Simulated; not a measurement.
# As8Pr4Ti4, r2SCAN: a self-consistent calculation at fixed positions

Program: an electronic-structure code (development build), plane waves with its own PAW datasets. The cell is a known structure type with other elements put in, then strained and with its atoms displaced. It was generated, and needn't be a real material.

## Input

Lengths are in Å, energies in eV and positions fractional. Keys for the starting density, mixing and convergence are left out.

```yaml
crystal:
  lattice:
    - [20.464655, 0.029036, -0.012769]
    - [0.005534, 3.915217, -0.003024]
    - [-0.002471, -0.00307, 4.012367]
  atoms:
    - { symbol: As, position: [0.005251, 0.262116, 0.200655] }
    - { symbol: As, position: [0.500108, 0.728706, 0.710226] }
    - { symbol: As, position: [0.499361, 0.257393, 0.312453] }
    - { symbol: As, position: [0.993834, 0.752681, 0.759593] }
    - { symbol: Pr, position: [0.116935, 0.287629, 0.717896] }
    - { symbol: Pr, position: [0.406705, 0.758119, 0.318586] }
    - { symbol: Pr, position: [0.610737, 0.233643, 0.836061] }
    - { symbol: Pr, position: [0.885231, 0.723253, 0.240321] }
    - { symbol: Ti, position: [0.248922, 0.306558, 0.237329] }
    - { symbol: Ti, position: [0.242367, 0.756299, 0.71658] }
    - { symbol: Ti, position: [0.750253, 0.215453, 0.278689] }
    - { symbol: Ti, position: [0.746639, 0.738408, 0.765712] }
    - { symbol: As, position: [0.338225, 0.2411, 0.700364] }
    - { symbol: As, position: [0.159357, 0.725558, 0.24315] }
    - { symbol: As, position: [0.840245, 0.27836, 0.797766] }
    - { symbol: As, position: [0.671559, 0.786527, 0.25749] }
kpoints:
  mp_grid: { grid: [1, 5, 5], shift: [0.0, 0.0, 0.0] }
magnetization:
  spin_polarized: false
scf:
  occupations: { method: fermi_dirac }
  lower_state_search: standard
hamiltonian:
  pseudopotentials: { kind: paw }
  xc: r2scan
basis:
  ecutwfc: 500
```

## Result

- Free energy: -76738.3865 eV per cell, -4796.1492 eV per atom (its zero depends on the PAW datasets)
- Energy extrapolated to zero smearing: -76737.7570 eV per cell
- Valence electrons: 220
- k-points at the start of the run: 13
- Spin: not polarised

Electrons near each atom are the smooth valence density's integral over a sphere (radii in Å: As 1.40, Pr 1.40, Ti 1.40). The spheres may overlap, only waves up to 11 Å⁻¹ are summed, and the values aren't ionic charges.

| Atom | Electrons |
|---|---|
| As 1 | 14.07 |
| As 2 | 14.42 |
| As 3 | 14.37 |
| As 4 | 14.08 |
| Pr 5 | 10.54 |
| Pr 6 | 10.69 |
| Pr 7 | 10.48 |
| Pr 8 | 10.53 |
| Ti 9 | 11.00 |
| Ti 10 | 10.99 |
| Ti 11 | 11.11 |
| Ti 12 | 11.07 |
| As 13 | 14.29 |
| As 14 | 14.50 |
| As 15 | 14.42 |
| As 16 | 14.58 |

Long-wave Fourier components of the smooth valence density, as its integral over the cell times exp(-iG·r), in electrons:

| h k l | d, Å | Re | Im |
|---|---|---|---|
| 1 0 0 | 20.465 | 0.17 | 1.51 |
| 2 0 0 | 10.232 | -5.03 | -1.35 |
| 3 0 0 | 6.822 | -6.25 | -3.64 |
| 4 0 0 | 5.116 | 27.5 | 8.91 |
| 5 0 0 | 4.093 | -2.28 | -1.61 |
| 0 0 1 | 4.012 | -5.54 | -0.64 |
| 1 0 -1 | 3.938 | 13.3 | 11.1 |
| 1 0 1 | 3.937 | 16.1 | 11.4 |
| 0 1 0 | 3.915 | -6.75 | 0.61 |
| 1 1 0 | 3.848 | -7.40 | 6.89 |
| 1 -1 0 | 3.844 | -3.59 | 5.53 |
| 2 0 -1 | 3.737 | 11.9 | -5.85 |
| 2 0 1 | 3.734 | -15.2 | -3.78 |
| 2 1 0 | 3.660 | 10.3 | -1.61 |

This state isn't known to be the ground state.
